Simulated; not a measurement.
# FeO3Ba, HSE06: a self-consistent calculation at fixed positions

Program: an electronic-structure code (development build), plane waves with its own PAW datasets. The cell is strained, with displaced atoms. It was generated, and needn't be a real material.

## Input

Lengths are in Å, energies in eV and positions fractional. Keys for the starting density, mixing and convergence are left out.

```yaml
crystal:
  lattice:
    - [4.110093, -0.000729, -0.001537]
    - [-0.000729, 4.099137, 0.01222]
    - [-0.001537, 0.01222, 4.131522]
  atoms:
    - { symbol: Fe, position: [0.49347, 0.493213, 0.502658] }
    - { symbol: O, position: [0.501194, 0.509503, 0.990201] }
    - { symbol: O, position: [0.99655, 0.50047, 0.492756] }
    - { symbol: O, position: [0.50256, 0.006487, 0.500911] }
    - { symbol: Ba, position: [0.00325, 0.015436, 0.996832] }
kpoints:
  mp_grid: { grid: [3, 3, 3], shift: [0, 0, 0] }
magnetization:
  spin_polarized: false
scf:
  occupations: { method: gaussian, width: 0.0225 }
hamiltonian:
  pseudopotentials: { kind: paw }
  xc: hse06
basis:
  ecutwfc: 420
```

## Result

The hybrid ran on the mesh above. Its free energy and density were then corrected to a 5×5×4 mesh, by adding the change that a PBE run showed between the two meshes.

- Free energy: -12133.6621 eV per cell, -2426.7324 eV per atom (its zero depends on the PAW datasets)
- Valence electrons: 44
- k-points at the start of the run: 14
- Spin: not polarised

Electrons near each atom are the smooth valence density's integral over a sphere (radii in Å: Fe 1.40, O 0.95, Ba 1.40). The spheres may overlap, only waves up to 11 Å⁻¹ are summed, and the values aren't ionic charges.

| Atom | Electrons |
|---|---|
| Fe 1 | 15.64 |
| O 2 | 5.57 |
| O 3 | 5.58 |
| O 4 | 5.58 |
| Ba 5 | 7.36 |

Long-wave Fourier components of the smooth valence density, as the integral over the cell of the density times exp(-iG·r), in electrons:

| h k l | d, Å | Re | Im |
|---|---|---|---|
| 0 0 1 | 4.131 | -12.7 | 0.45 |
| 1 0 0 | 4.110 | -12.6 | -0.41 |
| 0 1 0 | 4.099 | -12.7 | -0.97 |
| 0 1 1 | 2.918 | 9.74 | 0.42 |
| 1 0 -1 | 2.915 | 9.82 | 0.89 |
| 1 0 1 | 2.913 | 9.74 | -0.38 |
| 1 -1 0 | 2.903 | 9.69 | 0.23 |
| 1 1 0 | 2.902 | 9.72 | 0.43 |
| 0 1 -1 | 2.901 | 9.78 | 0.78 |
| 1 -1 -1 | 2.381 | 3.43 | -0.04 |
| 1 1 1 | 2.379 | 3.42 | -0.87 |
| 1 1 -1 | 2.370 | 3.46 | -2.04 |
| 1 -1 1 | 2.370 | 3.34 | 1.14 |
| 0 0 2 | 2.066 | 18.9 | 0.39 |

This state isn't known to be the ground state. Spin polarisation was switched off, and a magnetic state may lie much lower.
